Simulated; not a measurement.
# Bi4Cl4Se4, a composed functional: a self-consistent calculation at fixed positions

Program: an electronic-structure code (development build), plane waves with its own PAW datasets. The cell is a known structure type with other elements put in, then strained and with its atoms displaced. It was generated, and needn't be a real material.

## Input

Lengths are in Å, energies in eV and positions fractional. Keys for the starting density, mixing and convergence are left out.

```yaml
crystal:
  lattice:
    - [7.829228, 0.077787, 0.003745]
    - [0.099708, 10.074011, 0.007627]
    - [0.001945, 0.003091, 4.154083]
  atoms:
    - { symbol: Bi, position: [0.112965, 0.170036, 0.283588] }
    - { symbol: Bi, position: [0.897822, 0.861036, 0.77924] }
    - { symbol: Bi, position: [0.658312, 0.364437, 0.209883] }
    - { symbol: Bi, position: [0.376511, 0.608942, 0.798423] }
    - { symbol: Cl, position: [0.510788, 0.79294, 0.309332] }
    - { symbol: Cl, position: [0.516514, 0.177697, 0.70415] }
    - { symbol: Cl, position: [0.988404, 0.712091, 0.353879] }
    - { symbol: Cl, position: [0.98271, 0.309111, 0.794874] }
    - { symbol: Se, position: [0.803596, 0.030417, 0.228673] }
    - { symbol: Se, position: [0.233169, 0.97264, 0.755895] }
    - { symbol: Se, position: [0.232552, 0.455329, 0.274719] }
    - { symbol: Se, position: [0.733933, 0.531712, 0.781001] }
kpoints:
  mp_grid: { grid: [3, 2, 4], shift: [0.5, 0.0, 0.5] }
magnetization:
  spin_polarized: false
scf:
  occupations: { method: gaussian, width: 0.0256 }
  lower_state_search: "off"
hamiltonian:
  pseudopotentials: { kind: paw }
  xc: { exchange: r2scan, correlation: pbesol }
basis:
  ecutwfc: 500
```

## Result

- Free energy: -75991.2859 eV per cell, -6332.6072 eV per atom (its zero depends on the PAW datasets)
- Energy extrapolated to zero smearing: -75991.2859 eV per cell
- Valence electrons: 152
- k-points at the start of the run: 12
- Spin: not polarised

Electrons near each atom are the smooth valence density's integral over a sphere (radii in Å: Bi 1.40, Cl 1.28, Se 1.40). The spheres may overlap, only waves up to 11 Å⁻¹ are summed, and the values aren't ionic charges.

| Atom | Electrons |
|---|---|
| Bi 1 | 12.58 |
| Bi 2 | 12.71 |
| Bi 3 | 12.57 |
| Bi 4 | 12.54 |
| Cl 5 | 6.19 |
| Cl 6 | 6.19 |
| Cl 7 | 6.35 |
| Cl 8 | 6.30 |
| Se 9 | 15.07 |
| Se 10 | 14.88 |
| Se 11 | 14.97 |
| Se 12 | 15.08 |

Long-wave Fourier components of the smooth valence density, as the integral over the cell of the density times exp(-iG·r), in electrons:

| h k l | d, Å | Re | Im |
|---|---|---|---|
| 0 1 0 | 10.072 | -3.00 | -3.96 |
| 1 0 0 | 7.828 | 10.5 | 2.59 |
| 1 1 0 | 6.241 | 19.7 | -2.84 |
| 1 -1 0 | 6.122 | 21.4 | 2.39 |
| 0 2 0 | 5.036 | 25.6 | 2.85 |
| 1 2 0 | 4.274 | -8.27 | 4.44 |
| 1 -2 0 | 4.198 | 4.74 | -6.95 |
| 0 0 1 | 4.154 | 3.16 | 0.79 |
| 2 0 0 | 3.914 | -27.8 | 0.55 |
| 0 1 1 | 3.842 | -25.7 | 0.12 |
| 0 1 -1 | 3.838 | 19.9 | -1.06 |
| 2 1 0 | 3.673 | -18.4 | 13.7 |
| 1 0 1 | 3.671 | -0.25 | 1.66 |
| 1 0 -1 | 3.668 | -3.36 | 13.0 |

This state isn't known to be the ground state.
